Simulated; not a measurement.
# Be6Si2, PBE: a self-consistent calculation at fixed positions

Program: an electronic-structure code (development build), plane waves with its own PAW datasets. The cell is disordered. It was generated, and needn't be a real material.

## Input

Lengths are in Å, energies in eV and positions fractional. Keys for the starting density, mixing and convergence are left out.

```yaml
crystal:
  lattice:
    - [4.99342, 0.397065, 1.501554]
    - [-0.211858, 4.347581, 0.462073]
    - [-0.513312, 0.118463, 4.167688]
  atoms:
    - { symbol: Be, position: [0.641333, 0.844126, 0.396092] }
    - { symbol: Be, position: [0.61399, 0.291228, 0.021292] }
    - { symbol: Be, position: [0.890784, 0.190889, 0.571902] }
    - { symbol: Be, position: [0.404007, 0.755911, 0.020662] }
    - { symbol: Be, position: [0.036801, 0.492989, 0.107119] }
    - { symbol: Be, position: [0.003412, 0.002097, 0.055323] }
    - { symbol: Si, position: [0.345016, 0.199059, 0.648986] }
    - { symbol: Si, position: [0.152836, 0.724336, 0.559765] }
kpoints:
  mp_grid: { grid: [4, 4, 5], shift: [0.0, 0.0, 0.5] }
magnetization:
  spin_polarized: false
scf:
  occupations: { method: fermi_dirac }
  lower_state_search: "off"
hamiltonian:
  pseudopotentials: { kind: paw }
  xc: pbe
basis:
  ecutwfc: 420
```

## Result

- Free energy: -1823.9723 eV per cell, -227.9965 eV per atom (its zero depends on the PAW datasets)
- Energy extrapolated to zero smearing: -1823.9271 eV per cell
- Valence electrons: 20
- k-points at the start of the run: 42
- Spin: not polarised

Electrons near each atom are the smooth valence density's integral over a sphere (radii in Å: Be 1.31, Si 1.40). The spheres may overlap, only waves up to 11 Å⁻¹ are summed, and the values aren't ionic charges.

| Atom | Electrons |
|---|---|
| Be 1 | 1.80 |
| Be 2 | 1.79 |
| Be 3 | 1.95 |
| Be 4 | 2.00 |
| Be 5 | 1.98 |
| Be 6 | 2.16 |
| Si 7 | 3.51 |
| Si 8 | 3.53 |

Long-wave Fourier components of the smooth valence density, as its integral over the cell times exp(-iG·r), in electrons:

| h k l | d, Å | Re | Im |
|---|---|---|---|
| 1 0 0 | 5.149 | 0.77 | -2.64 |
| 0 1 0 | 4.332 | 1.17 | -0.07 |
| 0 0 1 | 4.104 | -0.88 | 0.89 |
| 1 0 1 | 3.501 | 1.18 | 0.52 |
| 1 1 0 | 3.377 | 0.65 | 0.81 |
| 1 -1 0 | 3.256 | -1.10 | -0.14 |
| 0 1 1 | 3.195 | 0.52 | 0.05 |
| 1 0 -1 | 2.980 | -1.24 | 0.89 |
| 1 1 1 | 2.925 | 0.35 | -0.54 |
| 0 1 -1 | 2.802 | -1.15 | -0.36 |
| 2 0 0 | 2.575 | 0.39 | -0.14 |
| 1 -1 1 | 2.558 | 0.69 | 0.16 |
| 1 -1 -1 | 2.544 | -0.54 | -0.11 |
| 1 1 -1 | 2.375 | 0.43 | -0.26 |

This state isn't known to be the ground state.
